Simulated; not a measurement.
# TiAg2, PBE: a self-consistent calculation at fixed positions

Program: an electronic-structure code (development build), plane waves with its own PAW datasets. The cell is a known structure type with other elements put in, then strained and with its atoms displaced. It was generated, and needn't be a real material.

## Input

Lengths are in Å, energies in eV and positions fractional. Keys for the starting density, mixing and convergence are left out.

```yaml
crystal:
  lattice:
    - [4.36489, -0.020464, 0.034153]
    - [-2.200167, 3.780353, -0.02869]
    - [0.050349, -0.019769, 6.375151]
  atoms:
    - { symbol: Ti, position: [0.018798, 0.979128, 0.021927] }
    - { symbol: Ag, position: [0.342152, 0.668907, 0.48939] }
    - { symbol: Ag, position: [0.635429, 0.282568, 0.484281] }
kpoints:
  mp_grid: { grid: [5, 5, 3], shift: [0.0, 0.0, 0.5] }
magnetization:
  spin_polarized: false
scf:
  occupations: { method: fermi_dirac }
  lower_state_search: "off"
hamiltonian:
  pseudopotentials: { kind: paw }
  xc: pbe
basis:
  ecutwfc: 420
```

## Result

- Free energy: -17675.1519 eV per cell, -5891.7173 eV per atom (its zero depends on the PAW datasets)
- Energy extrapolated to zero smearing: -17674.9902 eV per cell
- Valence electrons: 50
- k-points at the start of the run: 38
- Spin: not polarised

Electrons near each atom are the smooth valence density's integral over a sphere (radii in Å: Ti 1.40, Ag 1.40). The spheres may overlap, only waves up to 11 Å⁻¹ are summed, and the values aren't ionic charges.

| Atom | Electrons |
|---|---|
| Ti 1 | 10.20 |
| Ag 2 | 18.14 |
| Ag 3 | 18.15 |

Long-wave Fourier components of the smooth valence density, as its integral over the cell times exp(-iG·r), in electrons:

| h k l | d, Å | Re | Im |
|---|---|---|---|
| 0 0 1 | 6.375 | -24.0 | -4.29 |
| 1 -1 0 | 3.793 | -7.45 | -0.78 |
| 0 1 0 | 3.770 | -1.78 | -0.45 |
| 1 0 0 | 3.762 | -9.27 | -2.21 |
| 1 -1 1 | 3.284 | 21.0 | -2.88 |
| 1 0 1 | 3.255 | 23.6 | 0.58 |
| 0 1 -1 | 3.254 | 17.0 | 2.70 |
| 0 1 1 | 3.236 | 16.2 | 2.00 |
| 1 -1 -1 | 3.236 | 21.9 | -3.22 |
| 1 0 -1 | 3.225 | 23.2 | -0.04 |
| 0 0 2 | 3.187 | 33.2 | 2.25 |
| 1 -1 2 | 2.460 | -5.41 | -4.02 |
| 1 0 2 | 2.445 | -7.28 | -5.49 |
| 0 1 -2 | 2.441 | -2.35 | 2.55 |

This state isn't known to be the ground state.
